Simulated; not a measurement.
# Fe2W2O8, PBE +U: a self-consistent calculation at fixed positions

Program: an electronic-structure code (development build), plane waves with its own PAW datasets. The cell matches entry 9008124 of the Crystallography Open Database, at 1.012 times its volume per atom.

## Input

Lengths are in Å, energies in eV and positions fractional. Keys for the starting density, mixing and convergence are left out.

```yaml
crystal:
  lattice:
    - [4.748762, 0.0, 0.0]
    - [0.0, 5.7256215, 0.0]
    - [0.0, 0.0, 4.97164258]
  atoms:
    - { symbol: Fe, position: [0.5, 0.6744, 0.25], spin: 4.0 }
    - { symbol: Fe, position: [0.5, 0.3256, 0.75], spin: -4.0 }
    - { symbol: W, position: [0.0, 0.1799, 0.25], spin: 1.0 }
    - { symbol: W, position: [0.0, 0.8201, 0.75], spin: -1.0 }
    - { symbol: O, position: [0.2159, 0.105, 0.566], spin: 0.0 }
    - { symbol: O, position: [0.7841, 0.105, 0.934], spin: 0.0 }
    - { symbol: O, position: [0.7841, 0.895, 0.434], spin: 0.0 }
    - { symbol: O, position: [0.2159, 0.895, 0.066], spin: 0.0 }
    - { symbol: O, position: [0.2538, 0.3744, 0.1096], spin: 0.0 }
    - { symbol: O, position: [0.7462, 0.3744, 0.3904], spin: 0.0 }
    - { symbol: O, position: [0.7462, 0.6256, 0.8904], spin: 0.0 }
    - { symbol: O, position: [0.2538, 0.6256, 0.6096], spin: 0.0 }
kpoints:
  mp_grid: { grid: [4, 3, 4], shift: [0.0, 0.5, 0.5] }
magnetization:
  spin_polarized: true
scf:
  occupations: { method: fermi_dirac }
hamiltonian:
  pseudopotentials: { kind: paw }
  xc: pbe
  hubbard:
    projectors: all-electron-ortho-atomic
    sites: [{ species: Fe, l: d, u_eff: 5.35 }]
basis:
  ecutwfc: 420
```

## Result

- Free energy: -34269.3564 eV per cell, -2855.7797 eV per atom (its zero depends on the PAW datasets)
- Energy extrapolated to zero smearing: -34269.3564 eV per cell
- Valence electrons: 108
- k-points at the start of the run: 16
- Spin: collinear
- Total spin moment of the cell: about 0.0 μB

Electrons near each atom are the smooth valence density's integral over a sphere (radii in Å: Fe 1.40, W 1.40, O 0.95). The spheres may overlap, only waves up to 11 Å⁻¹ are summed, and the values aren't ionic charges. The spin moments are the program's own, from other spheres that don't overlap.

| Atom | Electrons | Spin moment, μB |
|---|---|---|
| Fe 1 | 15.28 | 3.43 |
| Fe 2 | 15.28 | -3.43 |
| W 3 | 13.63 | -0.01 |
| W 4 | 13.63 | 0.01 |
| O 5 | 5.79 | -0.01 |
| O 6 | 5.79 | -0.01 |
| O 7 | 5.79 | 0.01 |
| O 8 | 5.79 | 0.01 |
| O 9 | 5.80 | 0.00 |
| O 10 | 5.80 | 0.00 |
| O 11 | 5.80 | 0.00 |
| O 12 | 5.80 | 0.00 |

Long-wave Fourier components of the smooth valence density, as the integral over the cell of the density times exp(-iG·r), in electrons:

| h k l | d, Å | Re | Im |
|---|---|---|---|
| 0 1 0 | 5.726 | -1.50 | 0.00 |
| 1 0 0 | 4.749 | -2.52 | 0.00 |
| 0 1 1 | 3.754 | 2.33 | 0.00 |
| 0 1 -1 | 3.754 | -2.33 | 0.00 |
| 1 1 0 | 3.655 | 22.2 | 0.00 |
| 1 -1 0 | 3.655 | 22.2 | 0.00 |
| 1 1 1 | 2.945 | -31.2 | 0.00 |
| 1 1 -1 | 2.945 | 31.3 | 0.00 |
| 1 -1 1 | 2.945 | 31.2 | 0.00 |
| 1 -1 -1 | 2.945 | -31.3 | 0.00 |
| 0 2 0 | 2.863 | -17.4 | 0.00 |
| 0 0 2 | 2.486 | -17.8 | 0.00 |
| 0 2 1 | 2.481 | -9.29 | 0.00 |
| 0 2 -1 | 2.481 | 9.29 | 0.00 |

This state isn't known to be the ground state.
